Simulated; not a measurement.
# GdHg2Si2, a composed functional: a self-consistent calculation at fixed positions

Program: an electronic-structure code (development build), plane waves with its own PAW datasets. The cell is a known structure type with other elements put in, then strained and with its atoms displaced. It was generated, and needn't be a real material.

## Input

Lengths are in Å, energies in eV and positions fractional. Keys for the starting density, mixing and convergence are left out.

```yaml
crystal:
  lattice:
    - [0.029213, 4.503672, 0.009874]
    - [4.435219, 0.029213, 0.013037]
    - [2.217097, 2.254991, -5.194426]
  atoms:
    - { symbol: Gd, position: [0.03895, 0.000839, 0.972926] }
    - { symbol: Hg, position: [0.75283, 0.226189, 0.508076] }
    - { symbol: Hg, position: [0.267723, 0.786265, 0.47377] }
    - { symbol: Si, position: [0.370154, 0.409929, 0.27195] }
    - { symbol: Si, position: [0.65348, 0.623039, 0.751231] }
kpoints:
  mp_grid: { grid: [4, 5, 4], shift: [0.5, 0.0, 0.0] }
magnetization:
  spin_polarized: false
scf:
  occupations: { method: fermi_dirac }
  lower_state_search: "off"
hamiltonian:
  pseudopotentials: { kind: paw }
  xc: { exchange: { b88: 0.12, rpbe: 0.88 }, correlation: pbe }
basis:
  ecutwfc: 420
```

## Result

- Free energy: -38278.1332 eV per cell, -7655.6266 eV per atom (its zero depends on the PAW datasets)
- Energy extrapolated to zero smearing: -38277.6945 eV per cell
- Valence electrons: 66
- k-points at the start of the run: 40
- Spin: not polarised

Electrons near each atom are the smooth valence density's integral over a sphere (radii in Å: Gd 1.40, Hg 1.40, Si 1.40). The spheres may overlap, only waves up to 11 Å⁻¹ are summed, and the values aren't ionic charges.

| Atom | Electrons |
|---|---|
| Gd 1 | 15.80 |
| Hg 2 | 18.89 |
| Hg 3 | 18.93 |
| Si 4 | 3.52 |
| Si 5 | 3.36 |

Long-wave Fourier components of the smooth valence density, as its integral over the cell times exp(-iG·r), in electrons:

| h k l | d, Å | Re | Im |
|---|---|---|---|
| 0 0 1 | 5.206 | -19.4 | 0.61 |
| 1 0 0 | 4.140 | 8.69 | -2.91 |
| 1 0 1 | 4.127 | 8.18 | -0.52 |
| 0 1 0 | 4.089 | 15.5 | 0.05 |
| 0 1 1 | 4.072 | 8.09 | 2.52 |
| 1 1 1 | 3.181 | -12.6 | -0.29 |
| 1 -1 0 | 3.139 | -12.7 | -1.88 |
| 1 0 -1 | 2.755 | 13.8 | -4.39 |
| 1 0 2 | 2.743 | 14.7 | 0.89 |
| 0 1 -1 | 2.741 | 3.94 | -1.09 |
| 0 1 2 | 2.725 | 9.79 | 2.82 |
| 1 1 0 | 2.723 | 31.5 | -4.69 |
| 1 1 2 | 2.705 | 32.1 | 1.19 |
| 1 -1 1 | 2.690 | 31.6 | 0.01 |

This state isn't known to be the ground state.
